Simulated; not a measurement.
# La6Sb2O6Al, a composed functional: a self-consistent calculation at fixed positions

Program: an electronic-structure code (development build), plane waves with its own PAW datasets. The cell is a crystal's, with a point defect. It was generated, and needn't be a real material.

## Input

Lengths are in Å, energies in eV and positions fractional. Keys for the starting density, mixing and convergence are left out.

```yaml
crystal:
  lattice:
    - [0.031637, 4.174944, -0.044391]
    - [7.200219, -2.034079, 0.127606]
    - [-1.220896, 2.196786, -11.244235]
  atoms:
    - { symbol: La, position: [0.620459, 0.796344, 0.555964] }
    - { symbol: La, position: [0.381805, 0.209392, 0.44378] }
    - { symbol: La, position: [0.626004, 0.355108, 0.098107] }
    - { symbol: La, position: [0.372541, 0.643604, 0.898318] }
    - { symbol: La, position: [0.165515, 0.103478, 0.796992] }
    - { symbol: La, position: [0.840196, 0.896166, 0.206841] }
    - { symbol: Sb, position: [0.11969, 0.563842, 0.314889] }
    - { symbol: Sb, position: [0.87754, 0.442219, 0.681072] }
    - { symbol: O, position: [0.182656, 0.966212, 0.589225] }
    - { symbol: O, position: [0.801962, 0.031333, 0.412693] }
    - { symbol: O, position: [0.434826, 0.079187, 0.203104] }
    - { symbol: O, position: [0.558341, 0.932402, 0.800099] }
    - { symbol: O, position: [0.16008, 0.315371, 0.984326] }
    - { symbol: O, position: [0.843805, 0.690131, 0.008485] }
    - { symbol: Al, position: [0.518659, 0.032762, 0.966094] }
kpoints:
  mp_grid: { grid: [5, 3, 2], shift: [0.0, 0.5, 0.5] }
magnetization:
  spin_polarized: false
scf:
  occupations: { method: methfessel_paxton, width: 0.0326 }
  lower_state_search: "off"
hamiltonian:
  pseudopotentials: { kind: paw }
  xc: { exchange: r2scan, correlation: pbe }
basis:
  ecutwfc: 500
```

## Result

- Free energy: -54556.0909 eV per cell, -3637.0727 eV per atom (its zero depends on the PAW datasets)
- Energy extrapolated to zero smearing: -54556.0911 eV per cell
- Valence electrons: 135
- k-points at the start of the run: 15
- Spin: not polarised

Electrons near each atom are the smooth valence density's integral over a sphere (radii in Å: La 1.40, Sb 1.40, O 0.95, Al 1.40). The spheres may overlap, only waves up to 11 Å⁻¹ are summed, and the values aren't ionic charges.

| Atom | Electrons |
|---|---|
| La 1 | 8.10 |
| La 2 | 8.07 |
| La 3 | 8.27 |
| La 4 | 8.21 |
| La 5 | 8.26 |
| La 6 | 8.13 |
| Sb 7 | 13.16 |
| Sb 8 | 13.16 |
| O 9 | 5.70 |
| O 10 | 5.71 |
| O 11 | 5.67 |
| O 12 | 5.78 |
| O 13 | 5.67 |
| O 14 | 5.66 |
| Al 15 | 2.48 |

Long-wave Fourier components of the smooth valence density, as its integral over the cell times exp(-iG·r), in electrons:

| h k l | d, Å | Re | Im |
|---|---|---|---|
| 0 0 1 | 11.201 | -0.83 | 0.79 |
| 0 1 0 | 7.160 | 2.15 | -0.37 |
| 0 1 -1 | 6.405 | -8.09 | -1.10 |
| 0 1 1 | 5.719 | -7.25 | -0.37 |
| 0 0 2 | 5.600 | -4.78 | 1.40 |
| 0 1 -2 | 4.704 | 2.96 | -1.71 |
| 0 1 2 | 4.167 | -2.98 | 0.45 |
| 1 0 0 | 3.972 | 4.12 | 0.10 |
| 1 -1 1 | 3.965 | 4.77 | -0.33 |
| 1 0 1 | 3.953 | -5.11 | -0.76 |
| 1 -1 0 | 3.890 | -6.12 | -1.24 |
| 0 0 3 | 3.734 | 7.05 | 2.51 |
| 1 -1 2 | 3.602 | -3.37 | 0.09 |
| 0 2 0 | 3.580 | 15.3 | -0.77 |

This state isn't known to be the ground state.
